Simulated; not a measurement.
# AlFe2Co, PBEsol: a self-consistent calculation at fixed positions

Program: an electronic-structure code (development build), plane waves with its own PAW datasets. The cell is a known structure type with other elements put in, then strained and with its atoms displaced. It was generated, and needn't be a real material.

## Input

Lengths are in Å, energies in eV and positions fractional. Keys for the starting density, mixing and convergence are left out.

```yaml
crystal:
  lattice:
    - [0.03796, 2.750598, 2.715051]
    - [2.765594, -0.005824, 2.758835]
    - [2.743314, 2.772103, 0.016456]
  atoms:
    - { symbol: Al, position: [0.507754, 0.511721, 0.490735] }
    - { symbol: Fe, position: [0.260732, 0.252096, 0.241847] }
    - { symbol: Fe, position: [0.751799, 0.698307, 0.776796] }
    - { symbol: Co, position: [0.969882, 0.990066, 0.027508] }
kpoints:
  mp_grid: { grid: [6, 6, 6], shift: [0.5, 0.0, 0.5] }
magnetization:
  spin_polarized: false
scf:
  occupations: { method: fermi_dirac }
  lower_state_search: "off"
hamiltonian:
  pseudopotentials: { kind: paw }
  xc: pbesol
basis:
  ecutwfc: 420
```

## Result

- Free energy: -14514.9586 eV per cell, -3628.7397 eV per atom (its zero depends on the PAW datasets)
- Energy extrapolated to zero smearing: -14514.8376 eV per cell
- Valence electrons: 52
- k-points at the start of the run: 108
- Spin: not polarised

Electrons near each atom are the smooth valence density's integral over a sphere (radii in Å: Al 1.40, Fe 1.40, Co 1.39). The spheres may overlap, only waves up to 11 Å⁻¹ are summed, and the values aren't ionic charges.

| Atom | Electrons |
|---|---|
| Al 1 | 3.14 |
| Fe 2 | 16.43 |
| Fe 3 | 16.44 |
| Co 4 | 17.44 |

Long-wave Fourier components of the smooth valence density, as the integral over the cell of the density times exp(-iG·r), in electrons:

| h k l | d, Å | Re | Im |
|---|---|---|---|
| 0 1 0 | 3.195 | 8.26 | 0.26 |
| 1 1 1 | 3.186 | 14.3 | 1.20 |
| 0 0 1 | 3.160 | 14.7 | -2.43 |
| 1 0 0 | 3.127 | 11.3 | 2.49 |
| 1 0 1 | 2.764 | -9.21 | 2.35 |
| 0 1 1 | 2.735 | -9.26 | -3.45 |
| 1 1 0 | 2.728 | -9.12 | 0.45 |
| 1 2 1 | 1.953 | 24.5 | 4.67 |
| 0 1 -1 | 1.952 | 24.2 | 5.52 |
| 1 1 2 | 1.950 | 25.3 | -0.88 |
| 1 -1 0 | 1.938 | 24.7 | -1.94 |
| 2 1 1 | 1.932 | 24.7 | 2.75 |
| 1 0 -1 | 1.911 | 24.1 | 3.55 |
| 1 -1 1 | 1.669 | 11.4 | -1.18 |

This state isn't known to be the ground state. Spin polarisation was switched off, and a magnetic state may lie much lower.
